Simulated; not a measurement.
# Zn4F8H4, PBE: a self-consistent calculation at fixed positions

Program: an electronic-structure code (development build), plane waves with its own PAW datasets. The cell is a known structure type with other elements put in, then strained and with its atoms displaced. It was generated, and needn't be a real material.

## Input

Lengths are in Å, energies in eV and positions fractional. Keys for the starting density, mixing and convergence are left out.

```yaml
crystal:
  lattice:
    - [10.682191, 0.054041, -0.21106]
    - [0.016445, 3.338928, -0.038241]
    - [-0.097327, -0.057948, 4.695925]
  atoms:
    - { symbol: Zn, position: [0.138517, 0.758529, 0.529224] }
    - { symbol: Zn, position: [0.361411, 0.244086, 0.033166] }
    - { symbol: Zn, position: [0.635502, 0.749016, 0.971212] }
    - { symbol: Zn, position: [0.862512, 0.253398, 0.465496] }
    - { symbol: F, position: [0.446594, 0.758702, 0.787875] }
    - { symbol: F, position: [0.049246, 0.258321, 0.283249] }
    - { symbol: F, position: [0.949116, 0.754595, 0.708384] }
    - { symbol: F, position: [0.552639, 0.251723, 0.212635] }
    - { symbol: H, position: [0.939948, 0.743177, 0.903667] }
    - { symbol: H, position: [0.558842, 0.242262, 0.400597] }
    - { symbol: H, position: [0.43992, 0.749672, 0.596844] }
    - { symbol: H, position: [0.059465, 0.241624, 0.096449] }
    - { symbol: F, position: [0.20316, 0.249282, 0.774373] }
    - { symbol: F, position: [0.293352, 0.757034, 0.273625] }
    - { symbol: F, position: [0.701642, 0.256164, 0.722636] }
    - { symbol: F, position: [0.798089, 0.742498, 0.22331] }
kpoints:
  mp_grid: { grid: [2, 5, 4], shift: [0.5, 0.5, 0.0] }
magnetization:
  spin_polarized: false
scf:
  occupations: { method: cold, width: 0.0173 }
  lower_state_search: "off"
hamiltonian:
  pseudopotentials: { kind: paw }
  xc: pbe
basis:
  ecutwfc: 420
```

## Result

- Free energy: -19799.8300 eV per cell, -1237.4894 eV per atom (its zero depends on the PAW datasets)
- Energy extrapolated to zero smearing: -19799.8299 eV per cell
- Valence electrons: 108
- k-points at the start of the run: 20
- Spin: not polarised

Electrons near each atom are the smooth valence density's integral over a sphere (radii in Å: Zn 1.40, F 0.96, H 0.66). The spheres may overlap, only waves up to 11 Å⁻¹ are summed, and the values aren't ionic charges.

| Atom | Electrons |
|---|---|
| Zn 1 | 11.23 |
| Zn 2 | 11.24 |
| Zn 3 | 11.22 |
| Zn 4 | 11.21 |
| F 5 | 6.89 |
| F 6 | 6.90 |
| F 7 | 6.87 |
| F 8 | 6.90 |
| H 9 | 1.14 |
| H 10 | 1.30 |
| H 11 | 1.25 |
| H 12 | 1.28 |
| F 13 | 6.71 |
| F 14 | 6.69 |
| F 15 | 6.68 |
| F 16 | 6.70 |

Long-wave Fourier components of the smooth valence density, as its integral over the cell times exp(-iG·r), in electrons:

| h k l | d, Å | Re | Im |
|---|---|---|---|
| 1 0 0 | 10.675 | 0.11 | -0.24 |
| 2 0 0 | 5.338 | -5.63 | -0.13 |
| 0 0 1 | 4.692 | 0.04 | -0.69 |
| 1 0 -1 | 4.361 | -27.6 | 0.20 |
| 1 0 1 | 4.233 | -26.9 | -0.50 |
| 2 0 -1 | 3.597 | -5.32 | -0.15 |
| 3 0 0 | 3.558 | 0.13 | 1.17 |
| 2 0 1 | 3.456 | 5.60 | 0.05 |
| 0 1 0 | 3.338 | 0.49 | -0.02 |
| 1 1 0 | 3.194 | -0.13 | -1.45 |
| 1 -1 0 | 3.178 | -0.72 | -1.52 |
| 3 0 -1 | 2.892 | 22.1 | -0.20 |
| 2 1 0 | 2.842 | 6.89 | 0.23 |
| 2 -1 0 | 2.818 | -6.55 | 0.26 |

This state isn't known to be the ground state.
